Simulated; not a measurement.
# Fe2Se2Tl, r2SCAN with spin-orbit coupling: a self-consistent calculation at fixed positions

Program: an electronic-structure code (development build), plane waves with its own PAW datasets. The cell is a known structure type with other elements put in, then strained and with its atoms displaced. It was generated, and needn't be a real material.

## Input

Lengths are in Å, energies in eV and positions fractional. Keys for the starting density, mixing and convergence are left out.

```yaml
crystal:
  lattice:
    - [-0.054316, 3.828183, -0.040978]
    - [3.784306, -0.054316, 0.0187]
    - [1.832563, 1.958003, -6.511829]
  atoms:
    - { symbol: Fe, position: [0.748571, 0.266188, 0.50384], spin: 4, spin_axis: [0.26022, 0.27803, -0.92466] }
    - { symbol: Fe, position: [0.254563, 0.7701, 0.494426], spin: 4, spin_axis: [0.26022, 0.27803, -0.92466] }
    - { symbol: Se, position: [0.364606, 0.351155, 0.276336] }
    - { symbol: Se, position: [0.636343, 0.621617, 0.721562] }
    - { symbol: Tl, position: [0.989438, 0.01337, 0.000761] }
kpoints:
  mp_grid: { grid: [5, 5, 3], shift: [0.0, 0.0, 0.0] }
magnetization:
  noncollinear: true
  spin_orbit: true
scf:
  occupations: { method: fermi_dirac, width: 0.0133 }
hamiltonian:
  pseudopotentials: { kind: paw_fr }
  xc: r2scan
basis:
  ecutwfc: 500
```

## Result

- Free energy: -31345.3950 eV per cell, -6269.0790 eV per atom (its zero depends on the PAW datasets)
- Energy extrapolated to zero smearing: -31345.3943 eV per cell
- Valence electrons: 77
- k-points at the start of the run: 75
- Spin: spinor wavefunctions
- Total spin moment of the cell: about (1.7, 1.8, -6.1) μB

Electrons near each atom are the smooth valence density's integral over a sphere (radii in Å: Fe 1.40, Se 1.40, Tl 1.40). The spheres may overlap, only waves up to 11 Å⁻¹ are summed, and the values aren't ionic charges. The spin moments are the program's own, under a smooth weight round each atom that overlaps its neighbours', so an atom can show some of a neighbour's spin and they needn't add up to the total.

| Atom | Electrons | Spin moment (x, y, z), μB |
|---|---|---|
| Fe 1 | 15.84 | 0.76, 0.81, -2.69 |
| Fe 2 | 15.81 | 0.76, 0.81, -2.70 |
| Se 3 | 15.40 | 0.05, 0.05, -0.17 |
| Se 4 | 15.41 | 0.05, 0.05, -0.17 |
| Tl 5 | 11.26 | 0.00, 0.00, -0.01 |

Long-wave Fourier components of the smooth valence density, as its integral over the cell times exp(-iG·r), in electrons:

| h k l | d, Å | Re | Im |
|---|---|---|---|
| 0 0 1 | 6.499 | -23.3 | -0.24 |
| 1 0 1 | 3.692 | -7.38 | 0.46 |
| 1 0 0 | 3.650 | -8.23 | 0.60 |
| 0 1 0 | 3.642 | -7.49 | -2.10 |
| 0 1 1 | 3.623 | -6.54 | -2.17 |
| 0 0 2 | 3.250 | 9.72 | -0.10 |
| 1 0 2 | 2.899 | 26.2 | 0.57 |
| 0 1 -1 | 2.863 | 23.6 | 1.04 |
| 1 0 -1 | 2.838 | 25.5 | 0.27 |
| 0 1 2 | 2.836 | 23.7 | 1.33 |
| 1 -1 0 | 2.729 | 5.16 | -3.16 |
| 1 1 1 | 2.653 | 5.00 | 4.18 |
| 1 -1 1 | 2.536 | 22.8 | 3.35 |
| 1 -1 -1 | 2.497 | 22.3 | 3.19 |

This state isn't known to be the ground state.
